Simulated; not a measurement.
# Cu2Ca3Zn2P4, PBE: a self-consistent calculation at fixed positions

Program: an electronic-structure code (development build), plane waves with its own PAW datasets. The cell is strained, with displaced atoms. It was generated, and needn't be a real material.

## Input

Lengths are in Å, energies in eV and positions fractional. Keys for the starting density, mixing and convergence are left out.

```yaml
crystal:
  lattice:
    - [4.072561, -0.153492, 0.034187]
    - [-2.169208, 3.418054, -0.089142]
    - [0.123764, -0.301184, 14.793611]
  atoms:
    - { symbol: Cu, position: [0.332308, 0.638079, 0.135876] }
    - { symbol: Cu, position: [0.634936, 0.298647, 0.864821] }
    - { symbol: Ca, position: [0.98684, 0.00014, 0.003645] }
    - { symbol: Zn, position: [0.284993, 0.633121, 0.554303] }
    - { symbol: Zn, position: [0.64691, 0.328657, 0.438186] }
    - { symbol: P, position: [0.308724, 0.661354, 0.866318] }
    - { symbol: P, position: [0.636483, 0.292149, 0.132967] }
    - { symbol: Ca, position: [0.992825, 0.974739, 0.26181] }
    - { symbol: Ca, position: [0.984511, 0.987486, 0.733296] }
    - { symbol: P, position: [0.347407, 0.69745, 0.390341] }
    - { symbol: P, position: [0.649357, 0.287991, 0.607958] }
kpoints:
  mp_grid: { grid: [5, 5, 2], shift: [0.5, 0.0, 0.5] }
magnetization:
  spin_polarized: false
scf:
  occupations: { method: fermi_dirac }
  lower_state_search: "off"
hamiltonian:
  pseudopotentials: { kind: paw }
  xc: pbe
basis:
  ecutwfc: 420
```

## Result

- Free energy: -28369.6510 eV per cell, -2579.0592 eV per atom (its zero depends on the PAW datasets)
- Energy extrapolated to zero smearing: -28369.6402 eV per cell
- Valence electrons: 112
- k-points at the start of the run: 25
- Spin: not polarised

Electrons near each atom are the smooth valence density's integral over a sphere (radii in Å: Cu 1.40, Ca 1.40, Zn 1.40, P 1.39). The spheres may overlap, only waves up to 11 Å⁻¹ are summed, and the values aren't ionic charges.

| Atom | Electrons |
|---|---|
| Cu 1 | 18.92 |
| Cu 2 | 18.93 |
| Ca 3 | 8.52 |
| Zn 4 | 11.52 |
| Zn 5 | 11.51 |
| P 6 | 4.84 |
| P 7 | 4.81 |
| Ca 8 | 8.51 |
| Ca 9 | 8.49 |
| P 10 | 4.76 |
| P 11 | 4.72 |

Long-wave Fourier components of the smooth valence density, as its integral over the cell times exp(-iG·r), in electrons:

| h k l | d, Å | Re | Im |
|---|---|---|---|
| 0 0 1 | 14.783 | 9.64 | -0.84 |
| 0 0 2 | 7.391 | 4.16 | -0.11 |
| 0 0 3 | 4.928 | -28.5 | -0.78 |
| 0 0 4 | 3.696 | -19.7 | 0.45 |
| 1 -1 0 | 3.594 | -9.49 | 0.40 |
| 1 -1 1 | 3.520 | 19.3 | -0.71 |
| 1 -1 -1 | 3.465 | -8.71 | 4.48 |
| 1 0 0 | 3.356 | -11.6 | -2.45 |
| 0 1 0 | 3.332 | -9.36 | -3.02 |
| 0 1 -1 | 3.279 | -9.83 | -4.34 |
| 1 0 -1 | 3.279 | 13.3 | 0.82 |
| 1 -1 2 | 3.277 | 19.3 | -1.96 |
| 1 0 1 | 3.267 | -12.1 | 0.39 |
| 0 1 1 | 3.222 | 19.2 | 1.97 |

This state isn't known to be the ground state.
